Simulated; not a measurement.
# Fe2Yb4S8, r2SCAN +U: a self-consistent calculation at fixed positions

Program: an electronic-structure code (development build), plane waves with its own PAW datasets. The cell is strained, with displaced atoms. It was generated, and needn't be a real material.

## Input

Lengths are in Å, energies in eV and positions fractional. Keys for the starting density, mixing and convergence are left out.

```yaml
crystal:
  lattice:
    - [-0.079405, 5.152415, 5.129351]
    - [5.251962, -0.121957, 5.171903]
    - [5.289693, 5.232699, -0.159688]
  atoms:
    - { symbol: Fe, position: [0.997924, 0.979578, 0.978447] }
    - { symbol: Fe, position: [0.282272, 0.265294, 0.218128] }
    - { symbol: Yb, position: [0.599515, 0.631941, 0.65483] }
    - { symbol: Yb, position: [0.133828, 0.606899, 0.612054] }
    - { symbol: Yb, position: [0.625321, 0.618444, 0.164947] }
    - { symbol: Yb, position: [0.586623, 0.110723, 0.625166] }
    - { symbol: S, position: [0.374951, 0.32503, 0.396735] }
    - { symbol: S, position: [0.344618, 0.864342, 0.82736] }
    - { symbol: S, position: [0.39409, 0.394418, 0.850852] }
    - { symbol: S, position: [0.836505, 0.371867, 0.893384] }
    - { symbol: S, position: [0.820174, 0.380496, 0.40774] }
    - { symbol: S, position: [0.8868, 0.840388, 0.85541] }
    - { symbol: S, position: [0.322398, 0.86286, 0.375514] }
    - { symbol: S, position: [0.88073, 0.852268, 0.357722] }
kpoints:
  mp_grid: { grid: [3, 3, 3], shift: [0.0, 0.0, 0.5] }
magnetization:
  spin_polarized: false
scf:
  occupations: { method: fermi_dirac }
hamiltonian:
  pseudopotentials: { kind: paw }
  xc: r2scan
  hubbard:
    projectors: all-electron-ortho-atomic
    sites:
      - { species: Fe, l: d, u_eff: 5.58 }
      - { species: Yb, l: f, u_eff: 5.63 }
basis:
  ecutwfc: 500
```

## Result

- Free energy: -71443.5537 eV per cell, -5103.1110 eV per atom (its zero depends on the PAW datasets)
- Energy extrapolated to zero smearing: -71443.3628 eV per cell
- Valence electrons: 176
- k-points at the start of the run: 14
- Spin: not polarised

Electrons near each atom are the smooth valence density's integral over a sphere (radii in Å: Fe 1.40, Yb 1.40, S 1.32). The spheres may overlap, only waves up to 11 Å⁻¹ are summed, and the values aren't ionic charges.

| Atom | Electrons |
|---|---|
| Fe 1 | 15.63 |
| Fe 2 | 15.48 |
| Yb 3 | 22.67 |
| Yb 4 | 22.38 |
| Yb 5 | 22.36 |
| Yb 6 | 22.36 |
| S 7 | 5.78 |
| S 8 | 5.74 |
| S 9 | 5.61 |
| S 10 | 5.41 |
| S 11 | 5.49 |
| S 12 | 5.53 |
| S 13 | 5.51 |
| S 14 | 5.40 |

Eigenvalues of the Hubbard occupation matrices (for one spin):

- Fe 1 3d: 0.12 0.20 0.95 0.98 0.98
- Fe 2 3d: 0.08 0.20 0.96 0.98 0.99
- Yb 3 4f: 0.86 0.96 0.98 0.99 1.00 1.00 1.00
- Yb 4 4f: 0.89 0.97 0.97 0.99 1.00 1.00 1.00
- Yb 5 4f: 0.90 0.97 0.98 0.99 0.99 1.00 1.00
- Yb 6 4f: 0.90 0.97 0.98 0.99 0.99 1.00 1.00

Long-wave Fourier components of the smooth valence density, as its integral over the cell times exp(-iG·r), in electrons:

| h k l | d, Å | Re | Im |
|---|---|---|---|
| 0 0 1 | 6.186 | -18.1 | 18.4 |
| 0 1 0 | 6.127 | -18.8 | 18.7 |
| 1 0 0 | 6.059 | -25.2 | 9.14 |
| 1 1 1 | 5.939 | -7.66 | -13.8 |
| 0 1 1 | 5.309 | -0.42 | 2.02 |
| 1 0 1 | 5.250 | 10.6 | 2.32 |
| 1 1 0 | 5.227 | 0.03 | 5.48 |
| 0 1 -1 | 3.778 | 25.0 | -5.59 |
| 1 0 -1 | 3.767 | 23.4 | 4.51 |
| 1 -1 0 | 3.749 | 25.0 | -5.99 |
| 1 1 2 | 3.717 | 23.7 | 30.2 |
| 1 2 1 | 3.684 | 24.7 | -4.14 |
| 2 1 1 | 3.635 | 20.5 | 1.00 |
| 0 1 2 | 3.218 | 33.5 | 24.6 |

This state isn't known to be the ground state.
